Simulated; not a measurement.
# Cu2S2Fe2O2, PBE +U: a self-consistent calculation at fixed positions

Program: an electronic-structure code (development build), plane waves with its own PAW datasets. The cell is strained, with displaced atoms. It was generated, and needn't be a real material.

## Input

Lengths are in Å, energies in eV and positions fractional. Keys for the starting density, mixing and convergence are left out.

```yaml
crystal:
  lattice:
    - [3.877994, 0.001789, 0.000942]
    - [0.001789, 3.882923, -0.004855]
    - [0.00213, -0.010982, 8.777297]
  atoms:
    - { symbol: Cu, position: [0.755928, 0.252271, 0.495627], spin: 1.0 }
    - { symbol: Cu, position: [0.259394, 0.732329, 0.503534], spin: -1.0 }
    - { symbol: S, position: [0.257725, 0.250439, 0.342683] }
    - { symbol: S, position: [0.749056, 0.750527, 0.652821] }
    - { symbol: Fe, position: [0.260734, 0.744267, 0.001692], spin: 4.0 }
    - { symbol: Fe, position: [0.741978, 0.236432, 0.996811], spin: -4.0 }
    - { symbol: O, position: [0.255883, 0.241658, 0.923929] }
    - { symbol: O, position: [0.749424, 0.743659, 0.077726] }
kpoints:
  mp_grid: { grid: [5, 5, 2], shift: [0.0, 0.0, 0.5] }
magnetization:
  spin_polarized: true
scf:
  occupations: { method: fermi_dirac, width: 0.0244 }
hamiltonian:
  pseudopotentials: { kind: paw }
  xc: pbe
  hubbard:
    projectors: all-electron-ortho-atomic
    sites:
      - { species: Cu, l: d, u_eff: 5.15 }
      - { species: Fe, l: d, u_eff: 6.94 }
      - { species: O, l: p, u_eff: 3.12 }
basis:
  ecutwfc: 420
```

## Result

- Free energy: -25141.1902 eV per cell, -3142.6488 eV per atom (its zero depends on the PAW datasets)
- Energy extrapolated to zero smearing: -25141.1858 eV per cell
- Valence electrons: 94
- k-points at the start of the run: 25
- Spin: collinear
- Total spin moment of the cell: about 0.2 μB

Electrons near each atom are the smooth valence density's integral over a sphere (radii in Å: Cu 1.40, S 1.32, Fe 1.40, O 0.95). The spheres may overlap, only waves up to 11 Å⁻¹ are summed, and the values aren't ionic charges. The spin moments are the program's own, from other spheres that don't overlap.

| Atom | Electrons | Spin moment, μB |
|---|---|---|
| Cu 1 | 18.66 | 0.02 |
| Cu 2 | 18.68 | 0.01 |
| S 3 | 5.21 | 0.03 |
| S 4 | 5.24 | 0.03 |
| Fe 5 | 15.42 | 3.39 |
| Fe 6 | 15.43 | -3.37 |
| O 7 | 5.75 | 0.00 |
| O 8 | 5.74 | 0.00 |

Long-wave Fourier components of the smooth valence density, as its integral over the cell times exp(-iG·r), in electrons:

| h k l | d, Å | Re | Im |
|---|---|---|---|
| 0 0 1 | 8.777 | -2.02 | -0.10 |
| 0 0 2 | 4.389 | 62.4 | 0.27 |
| 0 1 0 | 3.883 | -1.32 | -0.05 |
| 1 0 0 | 3.878 | -2.26 | 0.04 |
| 0 1 -1 | 3.554 | 3.70 | -0.20 |
| 1 0 1 | 3.548 | -1.46 | -0.10 |
| 0 1 1 | 3.548 | 1.54 | 0.26 |
| 1 0 -1 | 3.547 | -0.93 | -0.10 |
| 0 0 3 | 2.926 | -0.80 | 0.27 |
| 0 1 -2 | 2.912 | -15.2 | -0.43 |
| 1 0 2 | 2.907 | 8.10 | -0.09 |
| 1 0 -2 | 2.905 | -11.5 | 0.21 |
| 0 1 2 | 2.905 | 12.7 | 0.44 |
| 1 1 0 | 2.745 | 36.3 | 0.98 |

This state isn't known to be the ground state.
